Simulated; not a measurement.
# Sb2ZnNa6, r2SCAN: a self-consistent calculation at fixed positions

Program: an electronic-structure code (development build), plane waves with its own PAW datasets. The cell is a known structure type with other elements put in, then strained and with its atoms displaced. It was generated, and needn't be a real material.

## Input

Lengths are in Å, energies in eV and positions fractional. Keys for the starting density, mixing and convergence are left out.

```yaml
crystal:
  lattice:
    - [-0.003673, 5.493213, -0.003812]
    - [5.083317, -2.749988, -0.007853]
    - [1.336832, 0.005546, -9.254351]
  atoms:
    - { symbol: Sb, position: [0.135434, 0.29715, 0.753335] }
    - { symbol: Sb, position: [0.859787, 0.706988, 0.247974] }
    - { symbol: Zn, position: [0.996543, 0.989832, 0.005013] }
    - { symbol: Na, position: [0.460795, 0.946023, 0.725293] }
    - { symbol: Na, position: [0.541729, 0.060361, 0.271732] }
    - { symbol: Na, position: [0.302446, 0.582927, 0.075996] }
    - { symbol: Na, position: [0.695524, 0.408613, 0.930249] }
    - { symbol: Na, position: [0.175857, 0.335715, 0.399139] }
    - { symbol: Na, position: [0.811042, 0.650326, 0.599326] }
kpoints:
  mp_grid: { grid: [4, 4, 2], shift: [0.5, 0.5, 0.5] }
magnetization:
  spin_polarized: false
scf:
  occupations: { method: fermi_dirac, width: 0.0976 }
  lower_state_search: "off"
hamiltonian:
  pseudopotentials: { kind: paw }
  xc: r2scan
basis:
  ecutwfc: 500
```

## Result

- Free energy: -25258.3237 eV per cell, -2806.4804 eV per atom (its zero depends on the PAW datasets)
- Energy extrapolated to zero smearing: -25258.2709 eV per cell
- Valence electrons: 96
- k-points at the start of the run: 16
- Spin: not polarised

Electrons near each atom are the smooth valence density's integral over a sphere (radii in Å: Sb 1.40, Zn 1.40, Na 1.40). The spheres may overlap, only waves up to 11 Å⁻¹ are summed, and the values aren't ionic charges.

| Atom | Electrons |
|---|---|
| Sb 1 | 13.12 |
| Sb 2 | 13.16 |
| Zn 3 | 11.21 |
| Na 4 | 8.22 |
| Na 5 | 8.23 |
| Na 6 | 8.25 |
| Na 7 | 8.25 |
| Na 8 | 8.20 |
| Na 9 | 8.20 |

Long-wave Fourier components of the smooth valence density, as its integral over the cell times exp(-iG·r), in electrons:

| h k l | d, Å | Re | Im |
|---|---|---|---|
| 0 0 1 | 9.252 | 11.0 | -0.74 |
| 0 1 0 | 5.028 | -3.72 | -0.27 |
| 1 -1 0 | 4.824 | 13.1 | -0.20 |
| 1 0 0 | 4.818 | 12.1 | 0.79 |
| 0 1 1 | 4.713 | 16.7 | -0.07 |
| 0 0 2 | 4.626 | -14.1 | -1.04 |
| 1 -1 -1 | 4.402 | 9.89 | 0.64 |
| 1 0 1 | 4.402 | 9.87 | -0.35 |
| 0 1 -1 | 4.171 | -9.66 | 0.89 |
| 1 -1 1 | 4.162 | -3.62 | -1.30 |
| 1 0 -1 | 4.155 | -3.88 | 0.38 |
| 0 1 2 | 3.680 | 11.8 | 0.38 |
| 1 0 2 | 3.461 | 9.25 | 0.81 |
| 1 -1 -2 | 3.459 | 12.5 | -0.67 |

This state isn't known to be the ground state.
